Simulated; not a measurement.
# BaAs2Cd2, a composed functional: a self-consistent calculation at fixed positions

Program: an electronic-structure code (development build), plane waves with its own PAW datasets. The cell is a known structure type with other elements put in, then strained and with its atoms displaced. It was generated, and needn't be a real material.

## Input

Lengths are in Å, energies in eV and positions fractional. Keys for the starting density, mixing and convergence are left out.

```yaml
crystal:
  lattice:
    - [0.080901, 4.421042, 0.002524]
    - [4.162518, 0.080901, 0.004252]
    - [2.114831, 2.246888, -6.959454]
  atoms:
    - { symbol: Ba, position: [0.990527, 0.021505, 0.006988] }
    - { symbol: As, position: [0.337786, 0.349371, 0.290739] }
    - { symbol: As, position: [0.664426, 0.621871, 0.718939] }
    - { symbol: Cd, position: [0.747022, 0.254449, 0.49902] }
    - { symbol: Cd, position: [0.267714, 0.753978, 0.500621] }
kpoints:
  mp_grid: { grid: [4, 5, 3], shift: [0.0, 0.5, 0.5] }
magnetization:
  spin_polarized: false
scf:
  occupations: { method: fermi_dirac }
  lower_state_search: "off"
hamiltonian:
  pseudopotentials: { kind: paw }
  xc: { exchange: r2scan, correlation: pbe }
basis:
  ecutwfc: 500
```

## Result

- Free energy: -32230.8682 eV per cell, -6446.1736 eV per atom (its zero depends on the PAW datasets)
- Energy extrapolated to zero smearing: -32230.8672 eV per cell
- Valence electrons: 80
- k-points at the start of the run: 31
- Spin: not polarised

Electrons near each atom are the smooth valence density's integral over a sphere (radii in Å: Ba 1.40, As 1.40, Cd 1.40). The spheres may overlap, only waves up to 11 Å⁻¹ are summed, and the values aren't ionic charges.

| Atom | Electrons |
|---|---|
| Ba 1 | 7.31 |
| As 2 | 14.33 |
| As 3 | 14.28 |
| Cd 4 | 18.95 |
| Cd 5 | 18.95 |

Long-wave Fourier components of the smooth valence density, as its integral over the cell times exp(-iG·r), in electrons:

| h k l | d, Å | Re | Im |
|---|---|---|---|
| 0 0 1 | 6.963 | -35.1 | -0.18 |
| 1 0 0 | 4.213 | -9.39 | 0.51 |
| 1 0 1 | 4.210 | -9.92 | 0.64 |
| 0 1 0 | 3.988 | -10.6 | -2.12 |
| 0 1 1 | 3.984 | -9.15 | -1.77 |
| 0 0 2 | 3.481 | 13.7 | 0.90 |
| 1 0 -1 | 3.202 | 25.5 | 0.78 |
| 1 0 2 | 3.199 | 19.4 | -1.22 |
| 0 1 -1 | 3.101 | 21.9 | 1.86 |
| 0 1 2 | 3.095 | 22.7 | -0.24 |
| 1 1 1 | 3.088 | -3.16 | 2.64 |
| 1 -1 0 | 2.974 | -3.71 | -0.76 |
| 1 1 0 | 2.825 | 22.9 | -2.59 |
| 1 1 2 | 2.820 | 26.0 | -2.37 |

This state isn't known to be the ground state.
